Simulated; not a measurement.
# SeO2Gd2, PBEsol: a self-consistent calculation at fixed positions

Program: an electronic-structure code (development build), plane waves with its own PAW datasets. The cell is strained, with displaced atoms. It was generated, and needn't be a real material.

## Input

Lengths are in Å, energies in eV and positions fractional. Keys for the starting density, mixing and convergence are left out.

```yaml
crystal:
  lattice:
    - [3.889014, -0.003251, -0.006861]
    - [-1.947322, 3.370215, 0.002459]
    - [-0.012141, -0.001985, 6.863624]
  atoms:
    - { symbol: Se, position: [0.973579, 0.996872, 0.011678] }
    - { symbol: O, position: [0.34422, 0.639219, 0.638102] }
    - { symbol: O, position: [0.686695, 0.331292, 0.38219] }
    - { symbol: Gd, position: [0.34196, 0.660907, 0.291035], spin: 7, spin_axis: [-0.00177, -0.00029, 1.0] }
    - { symbol: Gd, position: [0.648454, 0.351379, 0.701018], spin: -7, spin_axis: [-0.00177, -0.00029, 1.0] }
kpoints:
  mp_grid: { grid: [5, 5, 3], shift: [0.0, 0.0, 0.5] }
magnetization:
  noncollinear: true
  spin_orbit: false
scf:
  occupations: { method: fermi_dirac }
hamiltonian:
  pseudopotentials: { kind: paw }
  xc: pbesol
basis:
  ecutwfc: 420
```

## Result

- Free energy: -25011.9949 eV per cell, -5002.3990 eV per atom (its zero depends on the PAW datasets)
- Energy extrapolated to zero smearing: -25011.9948 eV per cell
- Valence electrons: 64
- k-points at the start of the run: 38
- Spin: spinor wavefunctions
- Total spin moment of the cell: about (0.0, 0.0, 0.0) μB

Electrons near each atom are the smooth valence density's integral over a sphere (radii in Å: Se 1.40, O 0.95, Gd 1.40). The spheres may overlap, only waves up to 11 Å⁻¹ are summed, and the values aren't ionic charges. The spin moments are the program's own, under a smooth weight round each atom that overlaps its neighbours', so an atom can show some of a neighbour's spin and they needn't add up to the total.

| Atom | Electrons | Spin moment (x, y, z), μB |
|---|---|---|
| Se 1 | 15.15 | 0.00, 0.00, 0.01 |
| O 2 | 5.72 | 0.00, 0.00, -0.21 |
| O 3 | 5.70 | 0.00, 0.00, 0.05 |
| Gd 4 | 15.78 | -0.01, 0.00, 6.63 |
| Gd 5 | 15.97 | 0.01, 0.00, -6.63 |

Long-wave Fourier components of the smooth valence density, as its integral over the cell times exp(-iG·r), in electrons:

| h k l | d, Å | Re | Im |
|---|---|---|---|
| 0 0 1 | 6.864 | -1.92 | -0.79 |
| 0 0 2 | 3.432 | -8.11 | -2.70 |
| 1 -1 0 | 3.371 | -0.92 | 2.02 |
| 0 1 0 | 3.369 | -6.70 | 0.19 |
| 1 0 0 | 3.366 | -6.14 | 2.03 |
| 1 -1 -1 | 3.029 | 2.73 | 0.57 |
| 1 0 -1 | 3.026 | 27.9 | 2.81 |
| 0 1 -1 | 3.025 | 6.57 | 3.32 |
| 0 1 1 | 3.023 | 29.2 | -0.92 |
| 1 -1 1 | 3.022 | 28.9 | 3.46 |
| 1 0 1 | 3.018 | 6.50 | -1.15 |
| 1 -1 -2 | 2.408 | 15.7 | 3.36 |
| 1 0 -2 | 2.407 | 16.2 | 3.01 |
| 0 1 -2 | 2.405 | 18.5 | -1.14 |

This state isn't known to be the ground state.
